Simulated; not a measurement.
# SnHfPd, r2SCAN: a self-consistent calculation at fixed positions

Program: an electronic-structure code (development build), plane waves with its own PAW datasets. The cell matches entry 1527754 of the Crystallography Open Database, at 1.001 times its volume per atom.

## Input

Lengths are in Å, energies in eV and positions fractional. Keys for the starting density, mixing and convergence are left out.

```yaml
crystal:
  lattice:
    - [0.0, 3.150818, 3.150818]
    - [3.150818, 0.0, 3.150818]
    - [3.150818, 3.150818, 0.0]
  atoms:
    - { symbol: Sn, position: [0.5, 0.5, 0.5] }
    - { symbol: Hf, position: [0.0, 0.0, 0.0] }
    - { symbol: Pd, position: [0.25, 0.25, 0.25] }
kpoints:
  mp_grid: { grid: [5, 5, 5], shift: [0.0, 0.0, 0.0] }
magnetization:
  spin_polarized: false
scf:
  occupations: { method: fermi_dirac, width: 0.0848 }
  lower_state_search: "off"
hamiltonian:
  pseudopotentials: { kind: paw }
  xc: r2scan
basis:
  ecutwfc: 500
```

## Result

- Free energy: -28759.7601 eV per cell, -9586.5867 eV per atom (its zero depends on the PAW datasets)
- Energy extrapolated to zero smearing: -28759.7590 eV per cell
- Valence electrons: 58
- k-points at the start of the run: 10
- Spin: not polarised

Electrons near each atom are the smooth valence density's integral over a sphere (radii in Å: Sn 1.40, Hf 1.40, Pd 1.40). The spheres may overlap, only waves up to 11 Å⁻¹ are summed, and the values aren't ionic charges.

| Atom | Electrons |
|---|---|
| Sn 1 | 12.47 |
| Hf 2 | 23.90 |
| Pd 3 | 17.69 |

Long-wave Fourier components of the smooth valence density, as its integral over the cell times exp(-iG·r), in electrons:

| h k l | d, Å | Re | Im |
|---|---|---|---|
| 0 0 1 | 3.638 | 9.87 | -13.3 |
| 0 1 0 | 3.638 | 9.87 | -13.3 |
| 1 0 0 | 3.638 | 9.87 | -13.3 |
| 1 1 1 | 3.638 | 9.87 | 13.3 |
| 0 1 1 | 3.151 | 14.3 | 0.00 |
| 1 0 1 | 3.151 | 14.3 | 0.00 |
| 1 1 0 | 3.151 | 14.3 | 0.00 |
| 1 2 1 | 2.228 | 28.1 | 0.00 |
| 2 1 1 | 2.228 | 28.1 | 0.00 |
| 0 1 -1 | 2.228 | 28.1 | 0.00 |
| 1 0 -1 | 2.228 | 28.1 | 0.00 |
| 1 1 2 | 2.228 | 28.1 | 0.00 |
| 1 -1 0 | 2.228 | 28.1 | 0.00 |
| 0 1 2 | 1.900 | 6.59 | 6.66 |

This state isn't known to be the ground state.
